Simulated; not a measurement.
# Sb4Pd2Nd2, r2SCAN: a self-consistent calculation at fixed positions

Program: an electronic-structure code (development build), plane waves with its own PAW datasets. The cell is strained, with displaced atoms. It was generated, and needn't be a real material.

## Input

Lengths are in Å, energies in eV and positions fractional. Keys for the starting density, mixing and convergence are left out.

```yaml
crystal:
  lattice:
    - [4.607975, -0.031184, -0.131483]
    - [-0.031184, 4.608163, 0.077358]
    - [-0.287347, 0.169061, 9.621677]
  atoms:
    - { symbol: Sb, position: [0.75713, 0.234384, 0.505218], spin: 0.0 }
    - { symbol: Sb, position: [0.248414, 0.75309, 0.498648], spin: 0.0 }
    - { symbol: Pd, position: [0.750461, 0.238865, 0.000956], spin: 1.0 }
    - { symbol: Pd, position: [0.247746, 0.759883, 0.002085], spin: 1.0 }
    - { symbol: Nd, position: [0.260152, 0.244863, 0.254165], spin: 3.0 }
    - { symbol: Nd, position: [0.765348, 0.762898, 0.751117], spin: 3.0 }
    - { symbol: Sb, position: [0.264403, 0.270002, 0.654235], spin: 0.0 }
    - { symbol: Sb, position: [0.74447, 0.749691, 0.337809], spin: 0.0 }
kpoints:
  mp_grid: { grid: [4, 4, 2], shift: [0.0, 0.0, 0.5] }
magnetization:
  spin_polarized: true
scf:
  occupations: { method: fermi_dirac }
hamiltonian:
  pseudopotentials: { kind: paw }
  xc: r2scan
basis:
  ecutwfc: 500
```

## Result

- Free energy: -54656.3031 eV per cell, -6832.0379 eV per atom (its zero depends on the PAW datasets)
- Energy extrapolated to zero smearing: -54656.1785 eV per cell
- Valence electrons: 124
- k-points at the start of the run: 16
- Spin: collinear
- Total spin moment of the cell: about 7.8 μB

Electrons near each atom are the smooth valence density's integral over a sphere (radii in Å: Sb 1.40, Pd 1.40, Nd 1.40). The spheres may overlap, only waves up to 11 Å⁻¹ are summed, and the values aren't ionic charges. The spin moments are the program's own, from other spheres that don't overlap.

| Atom | Electrons | Spin moment, μB |
|---|---|---|
| Sb 1 | 13.46 | 0.02 |
| Sb 2 | 13.46 | 0.03 |
| Pd 3 | 17.03 | -0.04 |
| Pd 4 | 17.03 | -0.04 |
| Nd 5 | 11.57 | 3.50 |
| Nd 6 | 11.56 | 3.49 |
| Sb 7 | 13.37 | 0.03 |
| Sb 8 | 13.30 | 0.04 |

Long-wave Fourier components of the smooth valence density, as its integral over the cell times exp(-iG·r), in electrons:

| h k l | d, Å | Re | Im |
|---|---|---|---|
| 0 0 1 | 9.605 | -9.21 | -0.37 |
| 0 0 2 | 4.803 | 24.5 | -0.98 |
| 0 1 0 | 4.606 | 2.98 | 0.13 |
| 1 0 0 | 4.602 | -0.25 | 0.02 |
| 1 0 -1 | 4.247 | 0.63 | -0.23 |
| 0 1 1 | 4.209 | 2.28 | 0.00 |
| 0 1 -1 | 4.099 | 0.31 | 1.32 |
| 1 0 1 | 4.059 | 0.47 | 1.70 |
| 1 0 -2 | 3.423 | 17.8 | -1.38 |
| 0 1 2 | 3.382 | -15.4 | 0.19 |
| 1 -1 0 | 3.275 | -10.2 | 0.87 |
| 0 1 -2 | 3.269 | 19.8 | -1.83 |
| 1 1 0 | 3.236 | 10.6 | 3.86 |
| 1 0 2 | 3.230 | -15.1 | -0.46 |

This state isn't known to be the ground state. An open f shell has many self-consistent states, and a run often ends in a higher one.
